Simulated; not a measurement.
# Se2HoB, a composed functional: a self-consistent calculation at fixed positions

Program: an electronic-structure code (development build), plane waves with its own PAW datasets. The cell is a known structure type with other elements put in, at an estimated volume. It was generated, and needn't be a real material.

## Input

Lengths are in Å, energies in eV and positions fractional. Keys for the starting density, mixing and convergence are left out.

```yaml
crystal:
  lattice:
    - [1.854919, 3.212813, 0.0]
    - [-1.854919, 3.212813, 0.0]
    - [-1.854919, 1.070935, 6.985686]
  atoms:
    - { symbol: Se, position: [0.23239, 0.53522, 0.69717] }
    - { symbol: Se, position: [0.76761, 0.46478, 0.30283] }
    - { symbol: Ho, position: [0.5, 0.0, 0.5] }
    - { symbol: B, position: [0.0, 0.0, 0.0] }
kpoints:
  mp_grid: { grid: [6, 6, 3], shift: [0.0, 0.5, 0.5] }
magnetization:
  spin_polarized: false
scf:
  occupations: { method: fermi_dirac }
  lower_state_search: "off"
hamiltonian:
  pseudopotentials: { kind: paw }
  xc: { exchange: { pbe: 0.46, b88: 0.54 }, correlation: lda }
basis:
  ecutwfc: 420
```

## Result

- Free energy: -22596.8767 eV per cell, -5649.2192 eV per atom (its zero depends on the PAW datasets)
- Energy extrapolated to zero smearing: -22596.6142 eV per cell
- Valence electrons: 56
- k-points at the start of the run: 33
- Spin: not polarised

Electrons near each atom are the smooth valence density's integral over a sphere (radii in Å: Se 1.40, Ho 1.40, B 1.15). The spheres may overlap, only waves up to 11 Å⁻¹ are summed, and the values aren't ionic charges.

| Atom | Electrons |
|---|---|
| Se 1 | 15.33 |
| Se 2 | 15.33 |
| Ho 3 | 19.54 |
| B 4 | 1.90 |

Long-wave Fourier components of the smooth valence density, as its integral over the cell times exp(-iG·r), in electrons:

| h k l | d, Å | Re | Im |
|---|---|---|---|
| 0 0 1 | 6.986 | -26.1 | 0.00 |
| 0 0 2 | 3.493 | -2.35 | 0.00 |
| 0 1 1 | 3.176 | -10.3 | 0.00 |
| 1 0 0 | 3.176 | -10.3 | 0.00 |
| 1 1 0 | 3.176 | -10.3 | 0.00 |
| 0 1 0 | 3.072 | -6.64 | 0.00 |
| 1 0 -1 | 3.072 | -6.64 | 0.00 |
| 1 1 1 | 3.072 | -6.64 | 0.00 |
| 0 1 2 | 2.739 | 32.3 | 0.00 |
| 1 0 1 | 2.739 | 32.3 | 0.00 |
| 1 1 -1 | 2.739 | 32.3 | 0.00 |
| 0 1 -1 | 2.550 | -0.91 | 0.00 |
| 1 0 -2 | 2.550 | -0.91 | 0.00 |
| 1 1 2 | 2.550 | -0.91 | 0.00 |

This state isn't known to be the ground state.
